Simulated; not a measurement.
# Sn3Rh3Er3, PBE: a self-consistent calculation at fixed positions

Program: an electronic-structure code (development build), plane waves with its own PAW datasets. The cell is strained, with displaced atoms. It was generated, and needn't be a real material.

## Input

Lengths are in Å, energies in eV and positions fractional. Keys for the starting density, mixing and convergence are left out.

```yaml
crystal:
  lattice:
    - [7.347918, 0.001186, 0.001156]
    - [-3.672932, 6.355887, -0.001845]
    - [0.000571, -0.000723, 3.629516]
  atoms:
    - { symbol: Sn, position: [0.266312, 0.999676, 0.447533] }
    - { symbol: Sn, position: [0.753738, 0.756588, 0.477828] }
    - { symbol: Sn, position: [0.986032, 0.261618, 0.508274] }
    - { symbol: Rh, position: [0.662924, 0.331365, 0.553036] }
    - { symbol: Rh, position: [0.334458, 0.672507, 0.4415] }
    - { symbol: Er, position: [0.608074, 0.004277, 0.999663] }
    - { symbol: Er, position: [0.427906, 0.410795, 0.008236] }
    - { symbol: Er, position: [0.988293, 0.601864, 0.975092] }
    - { symbol: Rh, position: [0.006172, 0.994107, 0.005749] }
kpoints:
  mp_grid: { grid: [3, 3, 5], shift: [0.0, 0.5, 0.0] }
magnetization:
  spin_polarized: false
scf:
  occupations: { method: fermi_dirac }
  lower_state_search: "off"
hamiltonian:
  pseudopotentials: { kind: paw }
  xc: pbe
basis:
  ecutwfc: 420
```

## Result

- Free energy: -73544.7535 eV per cell, -8171.6393 eV per atom (its zero depends on the PAW datasets)
- Energy extrapolated to zero smearing: -73543.9546 eV per cell
- Valence electrons: 159
- k-points at the start of the run: 23
- Spin: not polarised

Electrons near each atom are the smooth valence density's integral over a sphere (radii in Å: Sn 1.40, Rh 1.40, Er 1.40). The spheres may overlap, only waves up to 11 Å⁻¹ are summed, and the values aren't ionic charges.

| Atom | Electrons |
|---|---|
| Sn 1 | 12.59 |
| Sn 2 | 12.63 |
| Sn 3 | 12.49 |
| Rh 4 | 16.52 |
| Rh 5 | 16.37 |
| Er 6 | 20.25 |
| Er 7 | 20.21 |
| Er 8 | 20.25 |
| Rh 9 | 16.69 |

Long-wave Fourier components of the smooth valence density, as its integral over the cell times exp(-iG·r), in electrons:

| h k l | d, Å | Re | Im |
|---|---|---|---|
| 1 0 0 | 6.363 | -2.68 | 5.60 |
| 1 -1 0 | 6.361 | -2.34 | -4.39 |
| 0 1 0 | 6.356 | -0.39 | 1.58 |
| 2 -1 0 | 3.674 | 2.56 | -13.0 |
| 1 1 0 | 3.671 | 9.38 | 14.8 |
| 1 -2 0 | 3.670 | 4.91 | 13.9 |
| 0 0 1 | 3.630 | 9.94 | -3.03 |
| 2 0 0 | 3.181 | 19.5 | 1.94 |
| 2 -2 0 | 3.180 | 13.2 | -5.67 |
| 0 2 0 | 3.178 | 16.5 | 1.46 |
| 1 -1 1 | 3.153 | 12.3 | -6.90 |
| 1 0 1 | 3.153 | -4.93 | 5.75 |
| 1 0 -1 | 3.152 | 12.6 | -1.09 |
| 0 1 -1 | 3.152 | -2.67 | 5.31 |

This state isn't known to be the ground state.
